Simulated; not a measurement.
# Ag2Al2S4Co, r2SCAN: a self-consistent calculation at fixed positions

Program: an electronic-structure code (development build), plane waves with its own PAW datasets. The cell is a crystal's, with a point defect. It was generated, and needn't be a real material.

## Input

Lengths are in Å, energies in eV and positions fractional. Keys for the starting density, mixing and convergence are left out.

```yaml
crystal:
  lattice:
    - [-0.115879, 5.776201, -0.05276]
    - [5.845531, -0.115879, 0.023746]
    - [2.843436, 2.877687, -5.391355]
  atoms:
    - { symbol: Ag, position: [0.994966, 0.988796, 0.00524] }
    - { symbol: Ag, position: [0.759244, 0.256802, 0.496994] }
    - { symbol: Al, position: [0.514864, 0.500928, 0.003822] }
    - { symbol: Al, position: [0.250825, 0.74194, 0.507605] }
    - { symbol: S, position: [0.393135, 0.429282, 0.727796] }
    - { symbol: S, position: [0.571597, 0.12117, 0.250378] }
    - { symbol: S, position: [0.871411, 0.833717, 0.754827] }
    - { symbol: S, position: [0.169368, 0.618632, 0.247379] }
    - { symbol: Co, position: [0.886782, 0.417417, 0.739253] }
kpoints:
  mp_grid: { grid: [4, 4, 4], shift: [0.5, 0.5, 0.5] }
magnetization:
  spin_polarized: false
scf:
  occupations: { method: fermi_dirac, width: 0.1383 }
  lower_state_search: "off"
hamiltonian:
  pseudopotentials: { kind: paw }
  xc: r2scan
basis:
  ecutwfc: 500
```

## Result

- Free energy: -25046.7910 eV per cell, -2782.9768 eV per atom (its zero depends on the PAW datasets)
- Energy extrapolated to zero smearing: -25046.6553 eV per cell
- Valence electrons: 85
- k-points at the start of the run: 32
- Spin: not polarised

Electrons near each atom are the smooth valence density's integral over a sphere (radii in Å: Ag 1.40, Al 1.40, S 1.32, Co 1.39). The spheres may overlap, only waves up to 11 Å⁻¹ are summed, and the values aren't ionic charges.

| Atom | Electrons |
|---|---|
| Ag 1 | 18.01 |
| Ag 2 | 18.10 |
| Al 3 | 2.45 |
| Al 4 | 2.55 |
| S 5 | 5.41 |
| S 6 | 5.45 |
| S 7 | 5.50 |
| S 8 | 5.46 |
| Co 9 | 16.70 |

Long-wave Fourier components of the smooth valence density, as its integral over the cell times exp(-iG·r), in electrons:

| h k l | d, Å | Re | Im |
|---|---|---|---|
| 0 0 1 | 5.376 | -1.49 | 14.5 |
| 0 1 0 | 5.149 | -1.27 | -19.1 |
| 1 0 1 | 5.124 | 1.60 | -1.74 |
| 0 1 1 | 5.117 | 22.0 | 1.34 |
| 1 0 0 | 5.048 | 24.8 | 23.6 |
| 1 -1 0 | 4.190 | -14.0 | -3.20 |
| 1 1 1 | 4.027 | 13.7 | -1.07 |
| 1 -1 1 | 3.334 | 31.5 | -2.15 |
| 1 -1 -1 | 3.276 | 25.9 | 0.73 |
| 1 1 2 | 3.234 | 31.1 | 0.93 |
| 1 1 0 | 3.212 | 23.1 | -1.21 |
| 1 0 2 | 3.069 | 4.72 | 3.89 |
| 0 1 -1 | 3.065 | 9.29 | 26.7 |
| 0 1 2 | 3.045 | 23.2 | -4.87 |

This state isn't known to be the ground state.
